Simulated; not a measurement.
# NbP, PBE +U with spin-orbit coupling: a self-consistent calculation at fixed positions

Program: an electronic-structure code (development build), plane waves with its own PAW datasets. The cell is a known structure type with other elements put in, at an estimated volume, with no exact symmetry. It was generated, and needn't be a real material.

## Input

Lengths are in Å, energies in eV and positions fractional. Keys for the starting density, mixing and convergence are left out.

```yaml
crystal:
  lattice:
    - [0.0, 2.86776404, 2.86776404]
    - [2.86776404, 0.0, 2.86776404]
    - [2.86776404, 2.86776404, 0.0]
  atoms:
    - { symbol: Nb, position: [0.005931464, 0.994231516, 0.000453608] }
    - { symbol: P, position: [0.258306631, 0.253038357, 0.247414533] }
kpoints:
  mp_grid: { grid: [5, 5, 5], shift: [0.0, 0.0, 0.0] }
magnetization:
  noncollinear: true
  spin_orbit: true
scf:
  occupations: { method: gaussian, width: 0.0235 }
hamiltonian:
  pseudopotentials: { kind: paw_fr }
  xc: pbe
  hubbard:
    projectors: all-electron-ortho-atomic
    sites: [{ species: Nb, l: d, u_eff: 3.27 }]
basis:
  ecutwfc: 420
```

## Result

- Free energy: -5305.2272 eV per cell, -2652.6136 eV per atom (its zero depends on the PAW datasets)
- Energy extrapolated to zero smearing: -5305.2271 eV per cell
- Valence electrons: 18
- k-points at the start of the run: 63
- Spin: spinor wavefunctions, with every site's spin moment under 0.01 μB

Electrons near each atom are the smooth valence density's integral over a sphere (radii in Å: Nb 1.40, P 1.39). The spheres may overlap, only waves up to 11 Å⁻¹ are summed, and the values aren't ionic charges.

| Atom | Electrons |
|---|---|
| Nb 1 | 11.23 |
| P 2 | 4.87 |

Eigenvalues of the Hubbard occupation matrices (spin and orbital together):

- Nb 1 4d: 0.25 0.25 0.27 0.27 0.49 0.49 0.52 0.52 0.52 0.52

Long-wave Fourier components of the smooth valence density, as its integral over the cell times exp(-iG·r), in electrons:

| h k l | d, Å | Re | Im |
|---|---|---|---|
| 0 0 1 | 3.311 | 7.44 | -2.22 |
| 0 1 0 | 3.311 | 7.36 | -1.92 |
| 1 0 0 | 3.311 | 7.29 | -2.47 |
| 1 1 1 | 3.311 | 7.53 | 2.17 |
| 0 1 1 | 2.868 | 4.72 | 0.22 |
| 1 0 1 | 2.868 | 4.72 | -0.20 |
| 1 1 0 | 2.868 | 4.72 | 0.12 |
| 0 1 -1 | 2.028 | 4.23 | 0.14 |
| 1 0 -1 | 2.028 | 4.24 | -0.16 |
| 1 1 2 | 2.028 | 4.26 | -0.04 |
| 1 2 1 | 2.028 | 4.23 | 0.09 |
| 1 -1 0 | 2.028 | 4.22 | -0.29 |
| 2 1 1 | 2.028 | 4.24 | -0.20 |
| 0 1 2 | 1.729 | 2.69 | 0.00 |

A later search on this cell and these settings reached a lower state, so the state above isn't the ground state.
